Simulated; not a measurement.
# RbF, r2SCAN: a self-consistent calculation at fixed positions

Program: an electronic-structure code (development build), plane waves with its own PAW datasets. The cell is a known structure type with other elements put in, at an estimated volume. It was generated, and needn't be a real material.

## Input

Lengths are in Å, energies in eV and positions fractional. Keys for the starting density, mixing and convergence are left out.

```yaml
crystal:
  lattice:
    - [0.0, 3.049983, 3.049983]
    - [3.049983, 0.0, 3.049983]
    - [3.049983, 3.049983, 0.0]
  atoms:
    - { symbol: Rb, position: [0.0, 0.0, 0.0] }
    - { symbol: F, position: [0.5, 0.5, 0.5] }
kpoints:
  mp_grid: { grid: [5, 5, 5], shift: [0.0, 0.0, 0.0] }
magnetization:
  spin_polarized: false
scf:
  occupations: { method: fermi_dirac }
  lower_state_search: "off"
hamiltonian:
  pseudopotentials: { kind: paw }
  xc: r2scan
basis:
  ecutwfc: 500
```

## Result

- Free energy: -4090.4056 eV per cell, -2045.2028 eV per atom (its zero depends on the PAW datasets)
- Energy extrapolated to zero smearing: -4090.4056 eV per cell
- Valence electrons: 16
- k-points at the start of the run: 10
- Spin: not polarised

Electrons near each atom are the smooth valence density's integral over a sphere (radii in Å: Rb 1.40, F 0.96). The spheres may overlap, only waves up to 11 Å⁻¹ are summed, and the values aren't ionic charges.

| Atom | Electrons |
|---|---|
| Rb 1 | 7.44 |
| F 2 | 6.68 |

Long-wave Fourier components of the smooth valence density, as its integral over the cell times exp(-iG·r), in electrons:

| h k l | d, Å | Re | Im |
|---|---|---|---|
| 0 0 1 | 3.522 | -1.07 | 0.00 |
| 0 1 0 | 3.522 | -1.07 | 0.00 |
| 1 0 0 | 3.522 | -1.07 | 0.00 |
| 1 1 1 | 3.522 | -1.07 | 0.00 |
| 0 1 1 | 3.050 | 9.97 | 0.00 |
| 1 0 1 | 3.050 | 9.97 | 0.00 |
| 1 1 0 | 3.050 | 9.97 | 0.00 |
| 1 2 1 | 2.157 | 6.57 | 0.00 |
| 2 1 1 | 2.157 | 6.57 | 0.00 |
| 0 1 -1 | 2.157 | 6.57 | 0.00 |
| 1 0 -1 | 2.157 | 6.57 | 0.00 |
| 1 1 2 | 2.157 | 6.57 | 0.00 |
| 1 -1 0 | 2.157 | 6.57 | 0.00 |
| 1 2 2 | 1.839 | -2.19 | 0.00 |

This state isn't known to be the ground state.
